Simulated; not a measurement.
# As2K4Be, a composed functional: a self-consistent calculation at fixed positions

Program: an electronic-structure code (development build), plane waves with its own PAW datasets. The cell is a known structure type with other elements put in, at an estimated volume. It was generated, and needn't be a real material.

## Input

Lengths are in Å, energies in eV and positions fractional. Keys for the starting density, mixing and convergence are left out.

```yaml
crystal:
  lattice:
    - [5.688338, 0.0, 0.0]
    - [-2.844169, 4.926245, 0.0]
    - [0.0, -3.28416, 8.527753]
  atoms:
    - { symbol: As, position: [0.07885, 0.1577, 0.23655] }
    - { symbol: As, position: [0.92115, 0.8423, 0.76345] }
    - { symbol: K, position: [0.37662, 0.75324, 0.12986] }
    - { symbol: K, position: [0.62338, 0.24676, 0.87014] }
    - { symbol: K, position: [0.20862, 0.41724, 0.62586] }
    - { symbol: K, position: [0.79138, 0.58276, 0.37414] }
    - { symbol: Be, position: [0.0, 0.0, 0.0] }
kpoints:
  mp_grid: { grid: [4, 4, 2], shift: [0.0, 0.0, 0.5] }
magnetization:
  spin_polarized: false
scf:
  occupations: { method: fermi_dirac, width: 0.0873 }
  lower_state_search: "off"
hamiltonian:
  pseudopotentials: { kind: paw }
  xc: { exchange: { b88: 0.32, pbe: 0.68 }, correlation: lyp }
basis:
  ecutwfc: 420
```

## Result

- Free energy: -15977.2018 eV per cell, -2282.4574 eV per atom (its zero depends on the PAW datasets)
- Energy extrapolated to zero smearing: -15977.2016 eV per cell
- Valence electrons: 68
- k-points at the start of the run: 10
- Spin: not polarised

Electrons near each atom are the smooth valence density's integral over a sphere (radii in Å: As 1.40, K 1.40, Be 1.31). The spheres may overlap, only waves up to 11 Å⁻¹ are summed, and the values aren't ionic charges.

| Atom | Electrons |
|---|---|
| As 1 | 14.15 |
| As 2 | 14.15 |
| K 3 | 7.84 |
| K 4 | 7.84 |
| K 5 | 7.83 |
| K 6 | 7.83 |
| Be 7 | 2.24 |

Long-wave Fourier components of the smooth valence density, as its integral over the cell times exp(-iG·r), in electrons:

| h k l | d, Å | Re | Im |
|---|---|---|---|
| 0 0 1 | 8.528 | 3.87 | 0.00 |
| 0 1 -1 | 4.837 | 17.8 | 0.00 |
| 1 0 0 | 4.837 | 17.8 | 0.00 |
| 1 -1 0 | 4.837 | 17.8 | 0.00 |
| 1 0 -1 | 4.597 | 3.73 | 0.00 |
| 1 -1 1 | 4.597 | 3.73 | 0.00 |
| 0 1 0 | 4.597 | 3.73 | 0.00 |
| 0 0 2 | 4.264 | -24.4 | 0.00 |
| 1 0 1 | 3.903 | -14.6 | 0.00 |
| 1 -1 -1 | 3.903 | -14.6 | 0.00 |
| 0 1 -2 | 3.903 | -14.6 | 0.00 |
| 1 0 -2 | 3.549 | 2.81 | 0.00 |
| 1 -1 2 | 3.549 | 2.81 | 0.00 |
| 0 1 1 | 3.549 | 2.81 | 0.00 |

This state isn't known to be the ground state.
